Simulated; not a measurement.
# OWY, r2SCAN: a self-consistent calculation at fixed positions

Program: an electronic-structure code (development build), plane waves with its own PAW datasets. The system is an isolated atom, molecule or cluster in a periodic box.

## Input

Lengths are in Å, energies in eV and positions fractional. Keys for the starting density, mixing and convergence are left out.

```yaml
crystal:
  lattice:
    - [10.822439, 0.0, 0.0]
    - [0.0, 10.68332, 0.0]
    - [0.0, 0.0, 13.169781]
  atoms:
    - { symbol: O, position: [0.54832398, 0.457557807, 0.49454951] }
    - { symbol: W, position: [0.52967198, 0.542442193, 0.371170655] }
    - { symbol: "Y", position: [0.45167602, 0.490876107, 0.628829345] }
kpoints:
  mp_grid: { grid: [1, 1, 1], shift: [0.0, 0.0, 0.0] }
magnetization:
  spin_polarized: false
scf:
  occupations: { method: gaussian, width: 0.0197 }
  lower_state_search: "off"
hamiltonian:
  pseudopotentials: { kind: paw }
  xc: r2scan
basis:
  ecutwfc: 500
```

## Result

- Free energy: -14815.2706 eV per cell, -4938.4235 eV per atom (its zero depends on the PAW datasets)
- Energy extrapolated to zero smearing: -14815.2651 eV per cell
- Valence electrons: 31
- k-points at the start of the run: 1
- Spin: not polarised

Electrons near each atom are the smooth valence density's integral over a sphere (radii in Å: O 0.95, W 1.40, Y 1.40). The spheres may overlap, only waves up to 11 Å⁻¹ are summed, and the values aren't ionic charges.

| Atom | Electrons |
|---|---|
| O 1 | 5.72 |
| W 2 | 12.18 |
| Y 3 | 8.70 |

Long-wave Fourier components of the smooth valence density, as its integral over the cell times exp(-iG·r), in electrons:

| h k l | d, Å | Re | Im |
|---|---|---|---|
| 0 0 1 | 13.170 | -22.5 | -2.54 |
| 1 0 0 | 10.822 | -28.1 | 1.28 |
| 0 1 0 | 10.683 | -28.3 | 1.26 |
| 1 0 1 | 8.361 | 24.3 | 1.19 |
| 1 0 -1 | 8.361 | 16.8 | -4.02 |
| 0 1 1 | 8.297 | 23.3 | 1.78 |
| 0 1 -1 | 8.297 | 18.0 | -2.67 |
| 1 1 0 | 7.603 | 25.5 | -2.34 |
| 1 -1 0 | 7.603 | 26.1 | 0.01 |
| 0 0 2 | 6.585 | 4.98 | 3.69 |
| 1 1 1 | 6.585 | -24.7 | -0.29 |
| 1 1 -1 | 6.585 | -13.0 | 3.71 |
| 1 -1 1 | 6.585 | -19.9 | -1.66 |
| 1 -1 -1 | 6.585 | -18.0 | 3.42 |

This state isn't known to be the ground state.
